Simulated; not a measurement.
# IrSrIn2, BLYP with spin-orbit coupling: a self-consistent calculation at fixed positions

Program: an electronic-structure code (development build), plane waves with its own PAW datasets. The cell is a known structure type with other elements put in, at an estimated volume. It was generated, and needn't be a real material.

## Input

Lengths are in Å, energies in eV and positions fractional. Keys for the starting density, mixing and convergence are left out.

```yaml
crystal:
  lattice:
    - [0.0, 3.542534, 3.542534]
    - [3.542534, 0.0, 3.542534]
    - [3.542534, 3.542534, 0.0]
  atoms:
    - { symbol: Ir, position: [0.0, 0.0, 0.0], spin: 1, spin_axis: [0.70711, 0.70711, 0.0] }
    - { symbol: Sr, position: [0.5, 0.5, 0.5] }
    - { symbol: In, position: [0.25, 0.25, 0.25] }
    - { symbol: In, position: [0.75, 0.75, 0.75] }
kpoints:
  mp_grid: { grid: [5, 5, 5], shift: [0.0, 0.0, 0.0] }
magnetization:
  noncollinear: true
  spin_orbit: true
scf:
  occupations: { method: fermi_dirac }
hamiltonian:
  pseudopotentials: { kind: paw_fr }
  xc: blyp
basis:
  ecutwfc: 420
```

## Result

- Free energy: -26782.1513 eV per cell, -6695.5378 eV per atom (its zero depends on the PAW datasets)
- Energy extrapolated to zero smearing: -26782.1067 eV per cell
- Valence electrons: 53
- k-points at the start of the run: 27
- Spin: spinor wavefunctions, with every site's spin moment under 0.01 μB

Electrons near each atom are the smooth valence density's integral over a sphere (radii in Å: Ir 1.40, Sr 1.40, In 1.40). The spheres may overlap, only waves up to 11 Å⁻¹ are summed, and the values aren't ionic charges.

| Atom | Electrons |
|---|---|
| Ir 1 | 15.70 |
| Sr 2 | 8.24 |
| In 3 | 11.55 |
| In 4 | 11.55 |

Long-wave Fourier components of the smooth valence density, as the integral over the cell of the density times exp(-iG·r), in electrons:

| h k l | d, Å | Re | Im |
|---|---|---|---|
| 0 0 1 | 4.091 | 6.43 | 0.00 |
| 0 1 0 | 4.091 | 6.43 | 0.00 |
| 1 0 0 | 4.091 | 6.43 | 0.00 |
| 1 1 1 | 4.091 | 6.43 | 0.00 |
| 0 1 1 | 3.542 | -0.19 | 0.00 |
| 1 0 1 | 3.542 | -0.19 | 0.00 |
| 1 1 0 | 3.542 | -0.19 | 0.00 |
| 0 1 -1 | 2.505 | 24.2 | 0.00 |
| 1 0 -1 | 2.505 | 24.2 | 0.00 |
| 1 1 2 | 2.505 | 24.2 | 0.00 |
| 1 2 1 | 2.505 | 24.2 | 0.00 |
| 1 -1 0 | 2.505 | 24.2 | 0.00 |
| 2 1 1 | 2.505 | 24.2 | 0.00 |
| 0 1 2 | 2.136 | 3.59 | 0.00 |

This state isn't known to be the ground state.
